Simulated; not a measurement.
# Na2Sb2O6, PBE: a self-consistent calculation at fixed positions

Program: an electronic-structure code (development build), plane waves with its own PAW datasets. The cell is disordered. It was generated, and needn't be a real material.

## Input

Lengths are in Å, energies in eV and positions fractional. Keys for the starting density, mixing and convergence are left out.

```yaml
crystal:
  lattice:
    - [5.616144, 0.194735, 1.096146]
    - [-0.939153, 4.487066, -0.225196]
    - [-0.036444, 1.020141, 5.298159]
  atoms:
    - { symbol: Na, position: [0.543774, 0.321206, 0.413794] }
    - { symbol: Na, position: [0.862551, 0.937055, 0.114528] }
    - { symbol: Sb, position: [0.849787, 0.489882, 0.77242] }
    - { symbol: Sb, position: [0.407716, 0.936786, 0.926121] }
    - { symbol: O, position: [0.126022, 0.188056, 0.694079] }
    - { symbol: O, position: [0.429405, 0.807982, 0.343063] }
    - { symbol: O, position: [0.815645, 0.008367, 0.568001] }
    - { symbol: O, position: [0.121845, 0.207688, 0.358309] }
    - { symbol: O, position: [0.201441, 0.841848, 0.611127] }
    - { symbol: O, position: [0.132527, 0.607134, 0.329328] }
kpoints:
  mp_grid: { grid: [3, 4, 4], shift: [0.0, 0.0, 0.0] }
magnetization:
  spin_polarized: false
scf:
  occupations: { method: fermi_dirac }
  lower_state_search: "off"
hamiltonian:
  pseudopotentials: { kind: paw }
  xc: pbe
basis:
  ecutwfc: 420
```

## Result

- Free energy: -19327.3762 eV per cell, -1932.7376 eV per atom (its zero depends on the PAW datasets)
- Energy extrapolated to zero smearing: -19327.2762 eV per cell
- Valence electrons: 84
- k-points at the start of the run: 26
- Spin: not polarised

Electrons near each atom are the smooth valence density's integral over a sphere (radii in Å: Na 1.40, Sb 1.40, O 0.95). The spheres may overlap, only waves up to 11 Å⁻¹ are summed, and the values aren't ionic charges.

| Atom | Electrons |
|---|---|
| Na 1 | 8.41 |
| Na 2 | 8.44 |
| Sb 3 | 12.95 |
| Sb 4 | 12.92 |
| O 5 | 5.46 |
| O 6 | 5.46 |
| O 7 | 5.42 |
| O 8 | 5.33 |
| O 9 | 5.47 |
| O 10 | 5.36 |

Long-wave Fourier components of the smooth valence density, as the integral over the cell of the density times exp(-iG·r), in electrons:

| h k l | d, Å | Re | Im |
|---|---|---|---|
| 1 0 0 | 5.500 | 4.71 | -2.73 |
| 0 0 1 | 5.216 | -8.22 | 5.53 |
| 0 1 0 | 4.446 | 12.1 | 2.06 |
| 1 0 1 | 4.278 | -7.84 | 10.2 |
| 1 -1 0 | 3.875 | -10.2 | -4.32 |
| 0 1 1 | 3.725 | 9.52 | 6.34 |
| 1 0 -1 | 3.430 | 1.63 | -1.45 |
| 1 1 0 | 3.151 | -1.09 | -8.86 |
| 0 1 -1 | 3.122 | 5.10 | 10.1 |
| 1 -1 -1 | 3.112 | -14.5 | 8.22 |
| 1 -1 1 | 3.109 | 5.59 | -7.74 |
| 1 1 1 | 3.057 | 7.08 | -12.9 |
| 2 0 0 | 2.750 | 1.34 | 9.96 |
| 2 0 1 | 2.686 | -7.40 | 9.58 |

This state isn't known to be the ground state.
